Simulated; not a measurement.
# Fe2Mn, PBE: a self-consistent calculation at fixed positions

Program: an electronic-structure code (development build), plane waves with its own PAW datasets. The cell is a known structure type with other elements put in, at an estimated volume. It was generated, and needn't be a real material.

## Input

Lengths are in Å, energies in eV and positions fractional. Keys for the starting density, mixing and convergence are left out.

```yaml
crystal:
  lattice:
    - [2.67303863, 0.0, 0.0]
    - [-1.33651931, 2.31491936, 0.0]
    - [0.0, 0.0, 6.54744774]
  atoms:
    - { symbol: Fe, position: [0.0, 0.0, 0.0], spin: 2.89, spin_axis: [-0.39374, -0.15575, 0.90593] }
    - { symbol: Fe, position: [0.333333333, 0.666666667, 0.333333333], spin: 2.89, spin_axis: [-0.74387, -0.525, -0.41356] }
    - { symbol: Mn, position: [0.666666667, 0.333333333, 0.666666667], spin: 3.26, spin_axis: [0.39374, 0.15575, -0.90593] }
kpoints:
  mp_grid: { grid: [8, 8, 3], shift: [0.0, 0.0, 0.0] }
magnetization:
  noncollinear: true
  spin_orbit: false
scf:
  occupations: { method: fermi_dirac }
hamiltonian:
  pseudopotentials: { kind: paw }
  xc: pbe
basis:
  ecutwfc: 420
```

## Result

The moments were held by a constraint that the input above leaves out: spin_locking {"lock_directions": true}.

- Free energy: -12858.9244 eV per cell, -4286.3081 eV per atom (its zero depends on the PAW datasets)
- Energy extrapolated to zero smearing: -12858.8468 eV per cell
- Valence electrons: 47
- k-points at the start of the run: 25
- Spin: spinor wavefunctions
- Total spin moment of the cell: about (-1.7, -1.2, -1.3) μB

Electrons near each atom are the smooth valence density's integral over a sphere (radii in Å: Fe 1.40, Mn 1.40). The spheres may overlap, only waves up to 11 Å⁻¹ are summed, and the values aren't ionic charges. The spin moments are the program's own, under a smooth weight round each atom that overlaps its neighbours', so an atom can show some of a neighbour's spin and they needn't add up to the total.

| Atom | Electrons | Spin moment (x, y, z), μB |
|---|---|---|
| Fe 1 | 15.58 | -0.91, -0.36, 2.08 |
| Fe 2 | 15.58 | -1.76, -1.24, -0.99 |
| Mn 3 | 14.51 | 0.99, 0.39, -2.29 |

Long-wave Fourier components of the smooth valence density, as its integral over the cell times exp(-iG·r), in electrons:

| h k l | d, Å | Re | Im |
|---|---|---|---|
| 0 0 1 | 6.547 | 0.51 | -0.89 |
| 0 0 2 | 3.274 | 0.53 | 0.90 |
| 1 0 0 | 2.315 | 0.48 | -0.83 |
| 1 -1 0 | 2.315 | 0.48 | 0.83 |
| 0 1 0 | 2.315 | 0.48 | 0.83 |
| 1 0 1 | 2.183 | 0.47 | 0.82 |
| 1 0 -1 | 2.183 | 26.2 | 0.00 |
| 1 -1 1 | 2.183 | 26.2 | 0.00 |
| 1 -1 -1 | 2.183 | 0.47 | -0.82 |
| 0 1 1 | 2.183 | 26.2 | 0.00 |
| 0 1 -1 | 2.183 | 0.47 | -0.82 |
| 0 0 3 | 2.183 | 26.3 | 0.00 |
| 0 1 2 | 1.890 | 0.43 | -0.74 |
| 0 1 -2 | 1.890 | 22.8 | 0.00 |
